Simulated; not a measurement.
# V2Cl4, PBE +U: a self-consistent calculation at fixed positions

Program: an electronic-structure code (development build), plane waves with its own PAW datasets. The cell is a known structure type with other elements put in, at an estimated volume. It was generated, and needn't be a real material.

## Input

Lengths are in Å, energies in eV and positions fractional. Keys for the starting density, mixing and convergence are left out.

```yaml
crystal:
  lattice:
    - [5.94841827, 0.0, 0.0]
    - [0.0, 5.94841827, 0.0]
    - [0.0, 0.0, 3.91020273]
  atoms:
    - { symbol: V, position: [0.0, 0.0, 0.0], spin: 3.0 }
    - { symbol: V, position: [0.5, 0.5, 0.5], spin: 3.0 }
    - { symbol: Cl, position: [0.304, 0.304, 0.0] }
    - { symbol: Cl, position: [0.696, 0.696, 0.0] }
    - { symbol: Cl, position: [0.804, 0.196, 0.5] }
    - { symbol: Cl, position: [0.196, 0.804, 0.5] }
kpoints:
  mp_grid: { grid: [3, 3, 5], shift: [0.0, 0.0, 0.5] }
magnetization:
  spin_polarized: true
scf:
  occupations: { method: fermi_dirac }
hamiltonian:
  pseudopotentials: { kind: paw }
  xc: pbe
  hubbard:
    projectors: all-electron-ortho-atomic
    sites: [{ species: V, l: d, u_eff: 6.14 }]
basis:
  ecutwfc: 420
```

## Result

- Free energy: -10146.0173 eV per cell, -1691.0029 eV per atom (its zero depends on the PAW datasets)
- Energy extrapolated to zero smearing: -10146.0173 eV per cell
- Valence electrons: 54
- k-points at the start of the run: 9
- Spin: collinear
- Total spin moment of the cell: about 6.0 μB

Electrons near each atom are the smooth valence density's integral over a sphere (radii in Å: V 1.40, Cl 1.28). The spheres may overlap, only waves up to 11 Å⁻¹ are summed, and the values aren't ionic charges. The spin moments are the program's own, from other spheres that don't overlap.

| Atom | Electrons | Spin moment, μB |
|---|---|---|
| V 1 | 11.70 | 2.58 |
| V 2 | 11.70 | 2.58 |
| Cl 3 | 6.29 | -0.01 |
| Cl 4 | 6.29 | -0.01 |
| Cl 5 | 6.29 | -0.01 |
| Cl 6 | 6.29 | -0.01 |

Long-wave Fourier components of the smooth valence density, as the integral over the cell of the density times exp(-iG·r), in electrons:

| h k l | d, Å | Re | Im |
|---|---|---|---|
| 1 1 0 | 4.206 | 21.9 | 0.00 |
| 1 -1 0 | 4.206 | 21.9 | 0.00 |
| 0 1 1 | 3.268 | 12.2 | 0.00 |
| 0 1 -1 | 3.268 | 12.2 | 0.00 |
| 1 0 1 | 3.268 | 12.2 | 0.00 |
| 1 0 -1 | 3.268 | 12.2 | 0.00 |
| 0 2 0 | 2.974 | 5.76 | 0.00 |
| 2 0 0 | 2.974 | 5.76 | 0.00 |
| 1 1 1 | 2.864 | -11.7 | 0.00 |
| 1 1 -1 | 2.864 | -11.7 | 0.00 |
| 1 -1 1 | 2.864 | 11.7 | 0.00 |
| 1 -1 -1 | 2.864 | 11.7 | 0.00 |
| 1 2 0 | 2.660 | 6.91 | 0.00 |
| 1 -2 0 | 2.660 | -6.91 | 0.00 |

This state isn't known to be the ground state.
